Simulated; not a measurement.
# Mn6Ge6Zr, PBE: a self-consistent calculation at fixed positions

Program: an electronic-structure code (development build), plane waves with its own PAW datasets. The cell is strained, with displaced atoms. It was generated, and needn't be a real material.

## Input

Lengths are in Å, energies in eV and positions fractional. Keys for the starting density, mixing and convergence are left out.

```yaml
crystal:
  lattice:
    - [2.49492, 4.492019, 0.035906]
    - [-2.54882, 4.523139, 0.013139]
    - [0.035882, 0.044627, 8.201456]
  atoms:
    - { symbol: Mn, position: [0.503915, 0.483364, 0.238523] }
    - { symbol: Mn, position: [0.500942, 0.010219, 0.274056] }
    - { symbol: Mn, position: [0.996319, 0.485532, 0.264702] }
    - { symbol: Mn, position: [0.00773, 0.460228, 0.764786] }
    - { symbol: Mn, position: [0.479402, 0.010781, 0.744641] }
    - { symbol: Mn, position: [0.509449, 0.4926, 0.751497] }
    - { symbol: Ge, position: [0.359257, 0.349162, 0.500005] }
    - { symbol: Ge, position: [0.63777, 0.667225, 0.505479] }
    - { symbol: Zr, position: [0.015856, 0.979073, 0.519001] }
    - { symbol: Ge, position: [0.0093, 0.00135, 0.156693] }
    - { symbol: Ge, position: [0.022257, 0.977908, 0.84686] }
    - { symbol: Ge, position: [0.322317, 0.350944, 0.00259] }
    - { symbol: Ge, position: [0.663443, 0.648909, 0.005986] }
kpoints:
  mp_grid: { grid: [4, 4, 3], shift: [0.5, 0.0, 0.5] }
magnetization:
  spin_polarized: false
scf:
  occupations: { method: fermi_dirac }
  lower_state_search: "off"
hamiltonian:
  pseudopotentials: { kind: paw }
  xc: pbe
basis:
  ecutwfc: 420
```

## Result

- Free energy: -53348.1856 eV per cell, -4103.7066 eV per atom (its zero depends on the PAW datasets)
- Energy extrapolated to zero smearing: -53347.8541 eV per cell
- Valence electrons: 186
- k-points at the start of the run: 24
- Spin: not polarised

Electrons near each atom are the smooth valence density's integral over a sphere (radii in Å: Mn 1.40, Ge 1.40, Zr 1.40). The spheres may overlap, only waves up to 11 Å⁻¹ are summed, and the values aren't ionic charges.

| Atom | Electrons |
|---|---|
| Mn 1 | 14.96 |
| Mn 2 | 14.84 |
| Mn 3 | 14.86 |
| Mn 4 | 14.92 |
| Mn 5 | 14.90 |
| Mn 6 | 14.96 |
| Ge 7 | 13.40 |
| Ge 8 | 13.38 |
| Zr 9 | 10.03 |
| Ge 10 | 13.04 |
| Ge 11 | 13.14 |
| Ge 12 | 13.17 |
| Ge 13 | 13.14 |

Long-wave Fourier components of the smooth valence density, as the integral over the cell of the density times exp(-iG·r), in electrons:

| h k l | d, Å | Re | Im |
|---|---|---|---|
| 0 0 1 | 8.201 | 2.68 | 1.05 |
| 1 1 0 | 4.507 | -9.91 | -3.68 |
| 0 1 0 | 4.424 | -19.5 | -4.56 |
| 1 0 0 | 4.379 | -19.5 | -4.56 |
| 0 0 2 | 4.100 | -27.8 | 2.10 |
| 1 1 1 | 3.968 | 8.49 | -0.46 |
| 1 1 -1 | 3.932 | 2.03 | -2.50 |
| 0 1 -1 | 3.898 | 0.85 | -2.16 |
| 0 1 1 | 3.890 | 0.14 | 0.28 |
| 1 0 1 | 3.884 | 12.4 | -0.10 |
| 1 0 -1 | 3.842 | 6.85 | -1.50 |
| 1 1 2 | 3.050 | 3.55 | -5.40 |
| 1 1 -2 | 3.017 | 5.66 | 11.1 |
| 1 0 2 | 3.013 | -0.99 | 2.67 |

This state isn't known to be the ground state. Spin polarisation was switched off, and a magnetic state may lie much lower.
